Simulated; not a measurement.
# As2Ir2Y, r2SCAN: a self-consistent calculation at fixed positions

Program: an electronic-structure code (development build), plane waves with its own PAW datasets. The cell is a known structure type with other elements put in, at an estimated volume. It was generated, and needn't be a real material.

## Input

Lengths are in Å, energies in eV and positions fractional. Keys for the starting density, mixing and convergence are left out.

```yaml
crystal:
  lattice:
    - [0.0, 4.071041, 0.0]
    - [4.071041, 0.0, 0.0]
    - [2.03552, 2.03552, -4.922383]
  atoms:
    - { symbol: As, position: [0.375, 0.375, 0.25] }
    - { symbol: As, position: [0.625, 0.625, 0.75] }
    - { symbol: Ir, position: [0.75, 0.25, 0.5] }
    - { symbol: Ir, position: [0.25, 0.75, 0.5] }
    - { symbol: "Y", position: [0.0, 0.0, 0.0] }
kpoints:
  mp_grid: { grid: [5, 5, 4], shift: [0.0, 0.0, 0.0] }
magnetization:
  spin_polarized: false
scf:
  occupations: { method: fermi_dirac }
  lower_state_search: "off"
hamiltonian:
  pseudopotentials: { kind: paw }
  xc: r2scan
basis:
  ecutwfc: 500
```

## Result

- Free energy: -37488.7970 eV per cell, -7497.7594 eV per atom (its zero depends on the PAW datasets)
- Energy extrapolated to zero smearing: -37488.7384 eV per cell
- Valence electrons: 75
- k-points at the start of the run: 33
- Spin: not polarised

Electrons near each atom are the smooth valence density's integral over a sphere (radii in Å: As 1.40, Ir 1.40, Y 1.40). The spheres may overlap, only waves up to 11 Å⁻¹ are summed, and the values aren't ionic charges.

| Atom | Electrons |
|---|---|
| As 1 | 14.93 |
| As 2 | 14.93 |
| Ir 3 | 16.50 |
| Ir 4 | 16.50 |
| Y 5 | 8.92 |

Long-wave Fourier components of the smooth valence density, as its integral over the cell times exp(-iG·r), in electrons:

| h k l | d, Å | Re | Im |
|---|---|---|---|
| 0 0 1 | 4.922 | -19.6 | 0.00 |
| 0 1 0 | 3.762 | -9.56 | 0.00 |
| 0 1 1 | 3.762 | -9.56 | 0.00 |
| 1 0 0 | 3.762 | -9.56 | 0.00 |
| 1 0 1 | 3.762 | -9.56 | 0.00 |
| 1 1 1 | 2.879 | 5.18 | 0.00 |
| 1 -1 0 | 2.879 | 5.17 | 0.00 |
| 0 1 2 | 2.555 | 16.9 | 0.00 |
| 1 0 2 | 2.555 | 16.9 | 0.00 |
| 0 1 -1 | 2.555 | 16.9 | 0.00 |
| 1 0 -1 | 2.555 | 16.9 | 0.00 |
| 1 1 2 | 2.485 | 20.2 | 0.00 |
| 1 1 0 | 2.485 | 20.2 | 0.00 |
| 1 -1 1 | 2.485 | 20.2 | 0.00 |

This state isn't known to be the ground state.
